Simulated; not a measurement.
# Co3B2Ce, PBEsol with spin-orbit coupling: a self-consistent calculation at fixed positions

Program: an electronic-structure code (development build), plane waves with its own PAW datasets. The cell matches entry 1510931 of the Crystallography Open Database, at 1.000 times its volume per atom.

## Input

Lengths are in Å, energies in eV and positions fractional. Keys for the starting density, mixing and convergence are left out.

```yaml
crystal:
  lattice:
    - [5.061, 0.0, 0.0]
    - [-2.5305, 4.38295, 0.0]
    - [0.0, 0.0, 3.038]
  atoms:
    - { symbol: Co, position: [0.5, 0.0, 0.5] }
    - { symbol: Co, position: [0.5, 0.5, 0.5] }
    - { symbol: Co, position: [0.0, 0.5, 0.5] }
    - { symbol: B, position: [0.3333, 0.6667, 0.0] }
    - { symbol: B, position: [0.6666, 0.3333, 0.0] }
    - { symbol: Ce, position: [0.0, 0.0, 0.0] }
kpoints:
  mp_grid: { grid: [4, 4, 6], shift: [0.0, 0.0, 0.5] }
magnetization:
  noncollinear: true
  spin_orbit: true
scf:
  occupations: { method: methfessel_paxton, width: 0.0187 }
hamiltonian:
  pseudopotentials: { kind: paw_fr }
  xc: pbesol
basis:
  ecutwfc: 420
```

## Result

- Free energy: -22078.8022 eV per cell, -3679.8004 eV per atom (its zero depends on the PAW datasets)
- Energy extrapolated to zero smearing: -22078.8021 eV per cell
- Valence electrons: 69
- k-points at the start of the run: 21
- Spin: spinor wavefunctions, with every site's spin moment under 0.01 μB

Electrons near each atom are the smooth valence density's integral over a sphere (radii in Å: Co 1.39, B 1.15, Ce 1.40). The spheres may overlap, only waves up to 11 Å⁻¹ are summed, and the values aren't ionic charges.

| Atom | Electrons |
|---|---|
| Co 1 | 17.32 |
| Co 2 | 17.32 |
| Co 3 | 17.32 |
| B 4 | 2.93 |
| B 5 | 2.93 |
| Ce 6 | 9.44 |

Long-wave Fourier components of the smooth valence density, as its integral over the cell times exp(-iG·r), in electrons:

| h k l | d, Å | Re | Im |
|---|---|---|---|
| 1 0 0 | 4.383 | -9.27 | 0.00 |
| 1 -1 0 | 4.383 | -9.27 | 0.00 |
| 0 1 0 | 4.383 | -9.27 | 0.00 |
| 0 0 1 | 3.038 | -30.6 | 0.00 |
| 2 -1 0 | 2.530 | -6.38 | 0.00 |
| 1 1 0 | 2.530 | -6.38 | 0.00 |
| 1 -2 0 | 2.530 | -6.38 | 0.00 |
| 1 0 1 | 2.497 | 13.4 | 0.00 |
| 1 0 -1 | 2.497 | 13.4 | 0.00 |
| 1 -1 1 | 2.497 | 13.4 | 0.00 |
| 1 -1 -1 | 2.497 | 13.4 | 0.00 |
| 0 1 1 | 2.497 | 13.4 | 0.00 |
| 0 1 -1 | 2.497 | 13.4 | 0.00 |
| 2 0 0 | 2.192 | 32.2 | 0.00 |

This state isn't known to be the ground state. An open f shell has many self-consistent states, and a run often ends in a higher one.
